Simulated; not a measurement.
# Sb2Se4Ga, PBE: a self-consistent calculation at fixed positions

Program: an electronic-structure code (development build), plane waves with its own PAW datasets. The cell is a known structure type with other elements put in, then strained and with its atoms displaced. It was generated, and needn't be a real material.

## Input

Lengths are in Å, energies in eV and positions fractional. Keys for the starting density, mixing and convergence are left out.

```yaml
crystal:
  lattice:
    - [3.915568, 0.002482, -0.107265]
    - [-1.955635, 3.447333, 0.153999]
    - [-2.303003, 1.522046, 13.025004]
  atoms:
    - { symbol: Sb, position: [0.466873, 0.537695, 0.306004] }
    - { symbol: Sb, position: [0.565041, 0.490905, 0.704013] }
    - { symbol: Se, position: [0.146078, 0.824404, 0.428372] }
    - { symbol: Se, position: [0.893803, 0.172708, 0.557153] }
    - { symbol: Ga, position: [0.992601, 0.014046, 0.994121] }
    - { symbol: Se, position: [0.258131, 0.692244, 0.846858] }
    - { symbol: Se, position: [0.715504, 0.275587, 0.151573] }
kpoints:
  mp_grid: { grid: [5, 5, 2], shift: [0.0, 0.0, 0.5] }
magnetization:
  spin_polarized: false
scf:
  occupations: { method: fermi_dirac }
  lower_state_search: "off"
hamiltonian:
  pseudopotentials: { kind: paw }
  xc: pbe
basis:
  ecutwfc: 420
```

## Result

- Free energy: -38628.9188 eV per cell, -5518.4170 eV per atom (its zero depends on the PAW datasets)
- Energy extrapolated to zero smearing: -38628.8808 eV per cell
- Valence electrons: 107
- k-points at the start of the run: 25
- Spin: not polarised

Electrons near each atom are the smooth valence density's integral over a sphere (radii in Å: Sb 1.40, Se 1.40, Ga 1.40). The spheres may overlap, only waves up to 11 Å⁻¹ are summed, and the values aren't ionic charges.

| Atom | Electrons |
|---|---|
| Sb 1 | 12.93 |
| Sb 2 | 12.86 |
| Se 3 | 15.01 |
| Se 4 | 14.92 |
| Ga 5 | 11.56 |
| Se 6 | 14.90 |
| Se 7 | 14.83 |

Long-wave Fourier components of the smooth valence density, as its integral over the cell times exp(-iG·r), in electrons:

| h k l | d, Å | Re | Im |
|---|---|---|---|
| 0 0 1 | 12.907 | -7.11 | -0.47 |
| 0 0 2 | 6.454 | 1.05 | 3.81 |
| 0 0 3 | 4.302 | -5.53 | -2.10 |
| 0 1 1 | 3.425 | -5.29 | -3.94 |
| 0 1 0 | 3.413 | -4.79 | 0.33 |
| 1 -1 -1 | 3.405 | 6.10 | -1.96 |
| 1 0 0 | 3.388 | 4.42 | -0.04 |
| 1 0 -1 | 3.366 | -8.07 | -0.86 |
| 1 -1 0 | 3.303 | -1.88 | 2.42 |
| 1 -1 -2 | 3.283 | -3.80 | 4.30 |
| 0 0 4 | 3.227 | -4.27 | 0.12 |
| 0 1 2 | 3.217 | -3.63 | -4.93 |
| 1 0 1 | 3.195 | 5.15 | 3.86 |
| 0 1 -1 | 3.187 | 9.33 | 0.68 |

This state isn't known to be the ground state.
